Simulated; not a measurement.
# Cu2W2O8, PBE: a self-consistent calculation at fixed positions

Program: an electronic-structure code (development build), plane waves with its own PAW datasets. The cell matches entry 2101692 of the Crystallography Open Database, at 1.010 times its volume per atom.

## Input

Lengths are in Å, energies in eV and positions fractional. Keys for the starting density, mixing and convergence are left out.

```yaml
crystal:
  lattice:
    - [4.724838, 0.0, 0.0]
    - [-0.735453, 5.817859, 0.0]
    - [-0.214465, 0.114862, 4.894758]
  atoms:
    - { symbol: Cu, position: [0.5065, 0.6608, 0.2555] }
    - { symbol: Cu, position: [0.4935, 0.3392, 0.7445] }
    - { symbol: W, position: [0.9775, 0.1729, 0.2447] }
    - { symbol: W, position: [0.0225, 0.8271, 0.7553] }
    - { symbol: O, position: [0.2635, 0.3802, 0.4015] }
    - { symbol: O, position: [0.7365, 0.6198, 0.5985] }
    - { symbol: O, position: [0.2175, 0.909, 0.4465] }
    - { symbol: O, position: [0.7825, 0.091, 0.5535] }
    - { symbol: O, position: [0.7527, 0.3567, 0.0745] }
    - { symbol: O, position: [0.2473, 0.6433, 0.9255] }
    - { symbol: O, position: [0.7845, 0.8778, 0.0729] }
    - { symbol: O, position: [0.2155, 0.1222, 0.9271] }
kpoints:
  mp_grid: { grid: [4, 3, 4], shift: [0.0, 0.5, 0.0] }
magnetization:
  spin_polarized: false
scf:
  occupations: { method: fermi_dirac }
  lower_state_search: "off"
hamiltonian:
  pseudopotentials: { kind: paw }
  xc: pbe
basis:
  ecutwfc: 420
```

## Result

- Free energy: -38558.4900 eV per cell, -3213.2075 eV per atom (its zero depends on the PAW datasets)
- Energy extrapolated to zero smearing: -38558.4066 eV per cell
- Valence electrons: 114
- k-points at the start of the run: 26
- Spin: not polarised

Electrons near each atom are the smooth valence density's integral over a sphere (radii in Å: Cu 1.40, W 1.40, O 0.95). The spheres may overlap, only waves up to 11 Å⁻¹ are summed, and the values aren't ionic charges.

| Atom | Electrons |
|---|---|
| Cu 1 | 18.80 |
| Cu 2 | 18.80 |
| W 3 | 13.61 |
| W 4 | 13.61 |
| O 5 | 5.75 |
| O 6 | 5.75 |
| O 7 | 5.76 |
| O 8 | 5.76 |
| O 9 | 5.76 |
| O 10 | 5.76 |
| O 11 | 5.77 |
| O 12 | 5.77 |

Long-wave Fourier components of the smooth valence density, as its integral over the cell times exp(-iG·r), in electrons:

| h k l | d, Å | Re | Im |
|---|---|---|---|
| 0 1 0 | 5.816 | -5.61 | 0.00 |
| 0 0 1 | 4.895 | -0.17 | 0.00 |
| 1 0 0 | 4.684 | -9.46 | 0.00 |
| 1 -1 0 | 3.892 | 28.2 | 0.00 |
| 0 1 1 | 3.789 | 8.17 | 0.00 |
| 0 1 -1 | 3.703 | -8.76 | 0.00 |
| 1 0 -1 | 3.455 | -1.02 | 0.00 |
| 1 1 0 | 3.445 | 27.8 | 0.00 |
| 1 0 1 | 3.318 | 5.66 | 0.00 |
| 1 -1 -1 | 3.122 | -41.0 | 0.00 |
| 1 -1 1 | 2.976 | 35.0 | 0.00 |
| 0 2 0 | 2.908 | -17.7 | 0.00 |
| 1 1 -1 | 2.838 | 32.8 | 0.00 |
| 1 1 1 | 2.796 | -31.9 | 0.00 |

This state isn't known to be the ground state.
